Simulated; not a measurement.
# P6Sr6, PBE: a self-consistent calculation at fixed positions

Program: an electronic-structure code (development build), plane waves with its own PAW datasets. The cell matches entry 1537449 of the Crystallography Open Database, at 0.982 times its volume per atom.

## Input

Lengths are in Å, energies in eV and positions fractional. Keys for the starting density, mixing and convergence are left out.

```yaml
crystal:
  lattice:
    - [3.995315, 6.920084, 0.0]
    - [-3.995315, 6.920084, 0.0]
    - [0.0, 0.0, 5.993966]
  atoms:
    - { symbol: P, position: [0.3333, 0.3334, 0.191] }
    - { symbol: P, position: [0.3334, 0.3333, 0.809] }
    - { symbol: P, position: [0.6667, 0.6666, 0.191] }
    - { symbol: P, position: [0.6667, 0.6667, 0.809] }
    - { symbol: P, position: [0.0, 0.0, 0.309] }
    - { symbol: P, position: [0.0, 0.0, 0.691] }
    - { symbol: Sr, position: [0.3, 0.7, 0.0] }
    - { symbol: Sr, position: [0.7, 0.0, 0.0] }
    - { symbol: Sr, position: [0.0, 0.3, 0.0] }
    - { symbol: Sr, position: [0.636, 0.364, 0.5] }
    - { symbol: Sr, position: [0.364, 0.0, 0.5] }
    - { symbol: Sr, position: [0.0, 0.636, 0.5] }
kpoints:
  mp_grid: { grid: [3, 3, 3], shift: [0.0, 0.0, 0.0] }
magnetization:
  spin_polarized: false
scf:
  occupations: { method: cold, width: 0.0947 }
  lower_state_search: "off"
hamiltonian:
  pseudopotentials: { kind: paw }
  xc: pbe
total_charge: -1
basis:
  ecutwfc: 420
```

## Result

- Free energy: -25804.0262 eV per cell, -2150.3355 eV per atom (its zero depends on the PAW datasets)
- Energy extrapolated to zero smearing: -25804.0225 eV per cell
- Valence electrons: 91
- k-points at the start of the run: 10
- Spin: not polarised

Electrons near each atom are the smooth valence density's integral over a sphere (radii in Å: P 1.39, Sr 1.40). The spheres may overlap, only waves up to 11 Å⁻¹ are summed, and the values aren't ionic charges.

| Atom | Electrons |
|---|---|
| P 1 | 4.58 |
| P 2 | 4.58 |
| P 3 | 4.58 |
| P 4 | 4.58 |
| P 5 | 4.59 |
| P 6 | 4.59 |
| Sr 7 | 8.14 |
| Sr 8 | 8.14 |
| Sr 9 | 8.14 |
| Sr 10 | 8.08 |
| Sr 11 | 8.08 |
| Sr 12 | 8.08 |

Long-wave Fourier components of the smooth valence density, as its integral over the cell times exp(-iG·r), in electrons:

| h k l | d, Å | Re | Im |
|---|---|---|---|
| 0 1 0 | 6.920 | 0.56 | 0.00 |
| 1 0 0 | 6.920 | 0.56 | 0.00 |
| 1 1 0 | 6.920 | 0.56 | 0.00 |
| 0 0 1 | 5.994 | 2.95 | 0.00 |
| 0 1 1 | 4.531 | -0.11 | 0.00 |
| 0 1 -1 | 4.531 | -0.11 | 0.00 |
| 1 0 1 | 4.531 | -0.11 | 0.00 |
| 1 0 -1 | 4.531 | -0.11 | 0.00 |
| 1 1 1 | 4.531 | -0.11 | 0.00 |
| 1 1 -1 | 4.531 | -0.11 | 0.00 |
| 1 2 0 | 3.995 | -0.24 | 0.04 |
| 1 -1 0 | 3.995 | -0.24 | 0.04 |
| 2 1 0 | 3.995 | -0.24 | -0.04 |
| 0 2 0 | 3.460 | 0.57 | 0.00 |

This state isn't known to be the ground state.
